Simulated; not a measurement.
# Hg4F12, PBE: a self-consistent calculation at fixed positions

Program: an electronic-structure code (development build), plane waves with its own PAW datasets. The cell is a slab in vacuum. It was generated, and needn't be a real material.

## Input

Lengths are in Å, energies in eV and positions fractional. Keys for the starting density, mixing and convergence are left out.

```yaml
crystal:
  lattice:
    - [4.347793, 0.0, 0.0]
    - [-1.692443, 4.123935, 0.0]
    - [0.0, 0.0, 30.34212077]
  atoms:
    - { symbol: Hg, position: [0.215815, 0.823001, 0.478188] }
    - { symbol: Hg, position: [0.217415, 0.852557, 0.71511973] }
    - { symbol: Hg, position: [0.79111, 0.22812, 0.35962967] }
    - { symbol: Hg, position: [0.789893, 0.263896, 0.59688609] }
    - { symbol: F, position: [0.606583, 0.737772, 0.47897283] }
    - { symbol: F, position: [0.602295, 0.775934, 0.71601064] }
    - { symbol: F, position: [0.702374, 0.611643, 0.3594598] }
    - { symbol: F, position: [0.713259, 0.654011, 0.59754406] }
    - { symbol: F, position: [0.03042, 0.451236, 0.28398936] }
    - { symbol: F, position: [0.035563, 0.485589, 0.52255527] }
    - { symbol: F, position: [0.03354, 0.467691, 0.43490086] }
    - { symbol: F, position: [0.042933, 0.511644, 0.67224329] }
    - { symbol: F, position: [0.455369, 0.037624, 0.31718901] }
    - { symbol: F, position: [0.451036, 0.081469, 0.55481169] }
    - { symbol: F, position: [0.445806, 0.064528, 0.40220078] }
    - { symbol: F, position: [0.445289, 0.089636, 0.64017967] }
kpoints:
  mp_grid: { grid: [5, 5, 1], shift: [0.5, 0.5, 0.0] }
magnetization:
  spin_polarized: false
scf:
  occupations: { method: fermi_dirac }
hamiltonian:
  pseudopotentials: { kind: paw }
  xc: pbe
basis:
  ecutwfc: 420
```

## Result

- Free energy: -64927.7393 eV per cell, -4057.9837 eV per atom (its zero depends on the PAW datasets)
- Energy extrapolated to zero smearing: -64927.5436 eV per cell
- Valence electrons: 164
- k-points at the start of the run: 13
- Spin: not polarised

Electrons near each atom are the smooth valence density's integral over a sphere (radii in Å: Hg 1.40, F 0.96). The spheres may overlap, only waves up to 11 Å⁻¹ are summed, and the values aren't ionic charges.

| Atom | Electrons |
|---|---|
| Hg 1 | 18.84 |
| Hg 2 | 18.88 |
| Hg 3 | 18.93 |
| Hg 4 | 18.97 |
| F 5 | 6.70 |
| F 6 | 6.74 |
| F 7 | 6.68 |
| F 8 | 6.69 |
| F 9 | 6.38 |
| F 10 | 6.66 |
| F 11 | 6.65 |
| F 12 | 6.70 |
| F 13 | 6.61 |
| F 14 | 6.69 |
| F 15 | 6.67 |
| F 16 | 6.69 |

Long-wave Fourier components of the smooth valence density, as its integral over the cell times exp(-iG·r), in electrons:

| h k l | d, Å | Re | Im |
|---|---|---|---|
| 0 0 1 | 30.342 | -109 | 12.0 |
| 0 0 2 | 15.171 | 8.45 | -2.38 |
| 0 0 3 | 10.114 | 34.6 | -12.0 |
| 0 0 4 | 7.585 | -8.47 | 4.35 |
| 0 0 5 | 6.068 | -17.1 | 14.3 |
| 0 0 6 | 5.057 | 6.25 | -9.14 |
| 0 0 7 | 4.335 | 6.13 | -22.7 |
| 0 1 0 | 4.124 | 6.72 | 3.80 |
| 0 1 1 | 4.086 | -21.8 | 8.16 |
| 0 1 -1 | 4.086 | 17.3 | -6.19 |
| 1 0 0 | 4.022 | 1.20 | 5.83 |
| 1 0 1 | 3.987 | 12.4 | -9.28 |
| 1 0 -1 | 3.987 | -12.8 | -5.78 |
| 0 1 2 | 3.979 | -0.63 | 0.04 |

This state isn't known to be the ground state.
